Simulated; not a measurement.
# PdSr2O3, LDA with spin-orbit coupling: a self-consistent calculation at fixed positions

Program: an electronic-structure code (development build), plane waves with its own PAW datasets. The cell matches entry 2242784 of the Crystallography Open Database, at 1.009 times its volume per atom.

## Input

Lengths are in Å, energies in eV and positions fractional. Keys for the starting density, mixing and convergence are left out.

```yaml
crystal:
  lattice:
    - [0.0, 3.994648, 0.0]
    - [3.545248, 0.0, 0.0]
    - [1.772624, 1.997324, -6.440771]
  atoms:
    - { symbol: Pd, position: [0.5, 0.0, 0.0], spin: 1, spin_axis: [0.25423, 0.28646, -0.92375] }
    - { symbol: Sr, position: [0.14752, 0.64752, 0.70496] }
    - { symbol: Sr, position: [0.85248, 0.35248, 0.29504] }
    - { symbol: O, position: [0.34021, 0.84021, 0.31958] }
    - { symbol: O, position: [0.65979, 0.15979, 0.68042] }
    - { symbol: O, position: [0.0, 0.0, 0.0] }
kpoints:
  mp_grid: { grid: [5, 5, 3], shift: [0.5, 0.5, 0.5] }
magnetization:
  noncollinear: true
  spin_orbit: true
scf:
  occupations: { method: fermi_dirac }
hamiltonian:
  pseudopotentials: { kind: paw_fr }
  xc: lda
basis:
  ecutwfc: 420
```

## Result

- Free energy: -15407.6590 eV per cell, -2567.9432 eV per atom (its zero depends on the PAW datasets)
- Energy extrapolated to zero smearing: -15407.6507 eV per cell
- Valence electrons: 56
- k-points at the start of the run: 38
- Spin: spinor wavefunctions, with every site's spin moment under 0.01 μB

Electrons near each atom are the smooth valence density's integral over a sphere (radii in Å: Pd 1.40, Sr 1.40, O 0.95). The spheres may overlap, only waves up to 11 Å⁻¹ are summed, and the values aren't ionic charges.

| Atom | Electrons |
|---|---|
| Pd 1 | 17.64 |
| Sr 2 | 8.12 |
| Sr 3 | 8.12 |
| O 4 | 5.59 |
| O 5 | 5.59 |
| O 6 | 5.68 |

Long-wave Fourier components of the smooth valence density, as its integral over the cell times exp(-iG·r), in electrons:

| h k l | d, Å | Re | Im |
|---|---|---|---|
| 0 0 1 | 6.441 | 12.5 | 0.00 |
| 1 0 0 | 3.815 | -6.77 | 0.00 |
| 1 0 1 | 3.815 | -6.77 | 0.00 |
| 0 1 0 | 3.418 | 16.1 | 0.00 |
| 0 1 1 | 3.418 | 16.1 | 0.00 |
| 0 0 2 | 3.220 | 2.24 | 0.00 |
| 1 0 2 | 2.925 | -6.58 | 0.00 |
| 1 0 -1 | 2.925 | -6.58 | 0.00 |
| 0 1 2 | 2.734 | 14.2 | 0.00 |
| 0 1 -1 | 2.734 | 14.2 | 0.00 |
| 1 1 1 | 2.652 | -22.3 | 0.00 |
| 1 -1 0 | 2.652 | -22.3 | 0.00 |
| 1 1 0 | 2.452 | -0.49 | 0.00 |
| 1 1 2 | 2.452 | -0.49 | 0.00 |

This state isn't known to be the ground state.
